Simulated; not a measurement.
# HgSnCu2S4, r2SCAN: a self-consistent calculation at fixed positions

Program: an electronic-structure code (development build), plane waves with its own PAW datasets. The cell is strained, with displaced atoms. It was generated, and needn't be a real material.

## Input

Lengths are in Å, energies in eV and positions fractional. Keys for the starting density, mixing and convergence are left out.

```yaml
crystal:
  lattice:
    - [0.055331, 5.575317, 0.024927]
    - [5.579994, 0.055331, -0.019576]
    - [2.836712, 2.791066, -5.437105]
  atoms:
    - { symbol: Hg, position: [0.996587, 0.002404, 0.997255] }
    - { symbol: Sn, position: [0.504037, 0.500906, 0.002091] }
    - { symbol: Cu, position: [0.253952, 0.742557, 0.509202] }
    - { symbol: Cu, position: [0.74913, 0.247781, 0.502458] }
    - { symbol: S, position: [0.609567, 0.606653, 0.281039] }
    - { symbol: S, position: [0.38742, 0.887842, 0.731575] }
    - { symbol: S, position: [0.124819, 0.133399, 0.270121] }
    - { symbol: S, position: [0.863711, 0.391901, 0.739203] }
kpoints:
  mp_grid: { grid: [4, 4, 4], shift: [0.0, 0.5, 0.5] }
magnetization:
  spin_polarized: false
scf:
  occupations: { method: cold, width: 0.02 }
  lower_state_search: "off"
hamiltonian:
  pseudopotentials: { kind: paw }
  xc: r2scan
basis:
  ecutwfc: 500
```

## Result

- Free energy: -36755.0778 eV per cell, -4594.3847 eV per atom (its zero depends on the PAW datasets)
- Energy extrapolated to zero smearing: -36755.0778 eV per cell
- Valence electrons: 96
- k-points at the start of the run: 32
- Spin: not polarised

Electrons near each atom are the smooth valence density's integral over a sphere (radii in Å: Hg 1.40, Sn 1.40, Cu 1.40, S 1.32). The spheres may overlap, only waves up to 11 Å⁻¹ are summed, and the values aren't ionic charges.

| Atom | Electrons |
|---|---|
| Hg 1 | 18.65 |
| Sn 2 | 12.35 |
| Cu 3 | 18.61 |
| Cu 4 | 18.71 |
| S 5 | 5.45 |
| S 6 | 5.45 |
| S 7 | 5.43 |
| S 8 | 5.50 |

Long-wave Fourier components of the smooth valence density, as its integral over the cell times exp(-iG·r), in electrons:

| h k l | d, Å | Re | Im |
|---|---|---|---|
| 0 0 1 | 5.439 | -8.60 | 1.47 |
| 1 0 0 | 4.979 | 4.28 | 0.78 |
| 0 1 1 | 4.979 | 4.89 | 0.36 |
| 0 1 0 | 4.950 | 4.41 | -0.66 |
| 1 0 1 | 4.943 | 6.42 | 0.74 |
| 1 1 1 | 3.983 | -7.51 | 1.01 |
| 1 -1 0 | 3.905 | -7.54 | 1.11 |
| 1 1 0 | 3.216 | 51.7 | -11.2 |
| 1 1 2 | 3.212 | 52.5 | 10.0 |
| 1 -1 -1 | 3.189 | 50.5 | 11.6 |
| 1 -1 1 | 3.155 | 51.3 | -13.1 |
| 1 0 -1 | 3.052 | 5.16 | 0.26 |
| 0 1 2 | 3.050 | 5.64 | 0.31 |
| 0 1 -1 | 3.031 | 6.07 | -0.78 |

This state isn't known to be the ground state.
